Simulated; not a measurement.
# Be2F2P2, HSE06: a self-consistent calculation at fixed positions

Program: an electronic-structure code (development build), plane waves with its own PAW datasets. The cell is a known structure type with other elements put in, at an estimated volume. It was generated, and needn't be a real material.

## Input

Lengths are in Å, energies in eV and positions fractional. Keys for the starting density, mixing and convergence are left out.

```yaml
crystal:
  lattice:
    - [3.610377, 0.0, 0.0]
    - [0.0, 3.610377, 0.0]
    - [0.0, 0.0, 6.020955]
  atoms:
    - { symbol: Be, position: [0.0, 0.0, 0.0] }
    - { symbol: Be, position: [0.5, 0.5, 0.0] }
    - { symbol: F, position: [0.5, 0.0, 0.659] }
    - { symbol: F, position: [0.0, 0.5, 0.341] }
    - { symbol: P, position: [0.5, 0.0, 0.219] }
    - { symbol: P, position: [0.0, 0.5, 0.781] }
kpoints:
  mp_grid: { grid: [3, 3, 2], shift: [0, 0, 0] }
magnetization:
  spin_polarized: false
scf:
  occupations: { method: fermi_dirac, width: 0.1059 }
hamiltonian:
  pseudopotentials: { kind: paw }
  xc: hse06
basis:
  ecutwfc: 420
```

## Result

The hybrid ran on the mesh above. Its free energy and density were then corrected to a 5×5×3 mesh, by adding the change that a PBE run showed between the two meshes.

- Free energy: -3307.9994 eV per cell, -551.3332 eV per atom (its zero depends on the PAW datasets)
- Valence electrons: 28
- k-points at the start of the run: 6
- Spin: not polarised

Electrons near each atom are the smooth valence density's integral over a sphere (radii in Å: Be 1.31, F 0.96, P 1.39). The spheres may overlap, only waves up to 11 Å⁻¹ are summed, and the values aren't ionic charges.

| Atom | Electrons |
|---|---|
| Be 1 | 2.11 |
| Be 2 | 2.11 |
| F 3 | 6.61 |
| F 4 | 6.61 |
| P 5 | 4.17 |
| P 6 | 4.17 |

Long-wave Fourier components of the smooth valence density, as its integral over the cell times exp(-iG·r), in electrons:

| h k l | d, Å | Re | Im |
|---|---|---|---|
| 0 0 1 | 6.021 | -2.87 | 0.00 |
| 0 1 1 | 3.096 | 0.00 | 6.00 |
| 0 1 -1 | 3.096 | 0.00 | -6.00 |
| 1 0 1 | 3.096 | 0.00 | -6.00 |
| 1 0 -1 | 3.096 | 0.00 | 6.00 |
| 0 0 2 | 3.010 | -6.32 | 0.00 |
| 1 1 0 | 2.553 | -11.5 | 0.00 |
| 1 -1 0 | 2.553 | -11.5 | 0.00 |
| 1 1 1 | 2.350 | 4.98 | 0.00 |
| 1 1 -1 | 2.350 | 4.98 | 0.00 |
| 1 -1 1 | 2.350 | 4.98 | 0.00 |
| 1 -1 -1 | 2.350 | 4.98 | 0.00 |
| 0 1 2 | 2.312 | 0.00 | -9.18 |
| 0 1 -2 | 2.312 | 0.00 | 9.18 |

This state isn't known to be the ground state.
